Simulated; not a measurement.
# RbHg, a composed functional: a self-consistent calculation at fixed positions

Program: an electronic-structure code (development build), plane waves with its own PAW datasets. The cell is a known structure type with other elements put in, at an estimated volume. It was generated, and needn't be a real material.

## Input

Lengths are in Å, energies in eV and positions fractional. Keys for the starting density, mixing and convergence are left out.

```yaml
crystal:
  lattice:
    - [4.086057, 0.0, 0.0]
    - [0.0, 4.086057, 0.0]
    - [0.0, 0.0, 4.086057]
  atoms:
    - { symbol: Rb, position: [0.0, 0.0, 0.0] }
    - { symbol: Hg, position: [0.5, 0.5, 0.5] }
kpoints:
  mp_grid: { grid: [5, 5, 5], shift: [0.0, 0.0, 0.0] }
magnetization:
  spin_polarized: false
scf:
  occupations: { method: fermi_dirac }
  lower_state_search: "off"
hamiltonian:
  pseudopotentials: { kind: paw }
  xc: { exchange: r2scan, correlation: pbesol }
basis:
  ecutwfc: 500
```

## Result

- Free energy: -17126.7902 eV per cell, -8563.3951 eV per atom (its zero depends on the PAW datasets)
- Energy extrapolated to zero smearing: -17126.7685 eV per cell
- Valence electrons: 29
- k-points at the start of the run: 10
- Spin: not polarised

Electrons near each atom are the smooth valence density's integral over a sphere (radii in Å: Rb 1.40, Hg 1.40). The spheres may overlap, only waves up to 11 Å⁻¹ are summed, and the values aren't ionic charges.

| Atom | Electrons |
|---|---|
| Rb 1 | 7.50 |
| Hg 2 | 18.57 |

Long-wave Fourier components of the smooth valence density, as the integral over the cell of the density times exp(-iG·r), in electrons:

| h k l | d, Å | Re | Im |
|---|---|---|---|
| 0 0 1 | 4.086 | -9.72 | 0.00 |
| 0 1 0 | 4.086 | -9.72 | 0.00 |
| 1 0 0 | 4.086 | -9.72 | 0.00 |
| 0 1 1 | 2.889 | 16.1 | 0.00 |
| 0 1 -1 | 2.889 | 16.1 | 0.00 |
| 1 0 1 | 2.889 | 16.1 | 0.00 |
| 1 0 -1 | 2.889 | 16.1 | 0.00 |
| 1 1 0 | 2.889 | 16.1 | 0.00 |
| 1 -1 0 | 2.889 | 16.1 | 0.00 |
| 1 1 1 | 2.359 | -6.96 | 0.00 |
| 1 1 -1 | 2.359 | -6.96 | 0.00 |
| 1 -1 1 | 2.359 | -6.96 | 0.00 |
| 1 -1 -1 | 2.359 | -6.96 | 0.00 |
| 0 0 2 | 2.043 | 10.0 | 0.00 |

This state isn't known to be the ground state.
